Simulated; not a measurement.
# CoN2C2S2, HSE06: a self-consistent calculation at fixed positions

Program: an electronic-structure code (development build), plane waves with its own PAW datasets. The cell is a known structure type with other elements put in, at an estimated volume. It was generated, and needn't be a real material.

## Input

Lengths are in Å, energies in eV and positions fractional. Keys for the starting density, mixing and convergence are left out.

```yaml
crystal:
  lattice:
    - [0.0, 3.59721, 0.0]
    - [5.222042, -1.798605, 0.0]
    - [1.842928, 0.0, -5.841818]
  atoms:
    - { symbol: Co, position: [0.0, 0.0, 0.0] }
    - { symbol: "N", position: [0.8675, 0.735, 0.8301] }
    - { symbol: "N", position: [0.1325, 0.265, 0.1699] }
    - { symbol: C, position: [0.7633, 0.5266, 0.7914] }
    - { symbol: C, position: [0.2367, 0.4734, 0.2086] }
    - { symbol: S, position: [0.6222, 0.2444, 0.7457] }
    - { symbol: S, position: [0.3778, 0.7556, 0.2543] }
kpoints:
  mp_grid: { grid: [4, 2, 2], shift: [0, 0, 0] }
magnetization:
  spin_polarized: false
scf:
  occupations: { method: fermi_dirac }
hamiltonian:
  pseudopotentials: { kind: paw }
  xc: hse06
basis:
  ecutwfc: 420
```

## Result

The hybrid ran on the mesh above. Its free energy and density were then corrected to a 5×4×3 mesh, by adding the change that a PBE run showed between the two meshes.

- Free energy: -8196.5096 eV per cell, -1170.9299 eV per atom (its zero depends on the PAW datasets)
- Valence electrons: 47
- k-points at the start of the run: 12
- Spin: not polarised

Electrons near each atom are the smooth valence density's integral over a sphere (radii in Å: Co 1.39, N 1.02, C 1.06, S 1.32). The spheres may overlap, only waves up to 11 Å⁻¹ are summed, and the values aren't ionic charges.

| Atom | Electrons |
|---|---|
| Co 1 | 16.80 |
| N 2 | 5.34 |
| N 3 | 5.34 |
| C 4 | 4.89 |
| C 5 | 4.89 |
| S 6 | 5.81 |
| S 7 | 5.81 |

Long-wave Fourier components of the smooth valence density, as its integral over the cell times exp(-iG·r), in electrons:

| h k l | d, Å | Re | Im |
|---|---|---|---|
| 0 0 1 | 5.842 | 21.3 | 0.00 |
| 0 1 0 | 4.980 | 8.24 | 0.00 |
| 0 1 1 | 4.520 | 12.6 | 0.00 |
| 1 0 0 | 3.383 | 14.2 | 0.00 |
| 1 -1 0 | 3.383 | 14.2 | 0.00 |
| 0 1 -1 | 3.328 | 12.6 | 0.00 |
| 1 0 1 | 3.067 | 2.59 | 0.00 |
| 1 -1 -1 | 3.067 | 2.58 | 0.00 |
| 0 1 2 | 2.934 | 10.2 | 0.00 |
| 0 0 2 | 2.921 | 0.37 | 0.00 |
| 1 0 -1 | 2.806 | 25.5 | 0.00 |
| 1 -1 1 | 2.806 | 25.5 | 0.00 |
| 0 2 1 | 2.589 | 12.3 | 0.00 |
| 0 2 0 | 2.490 | 5.33 | 0.00 |

This state isn't known to be the ground state.
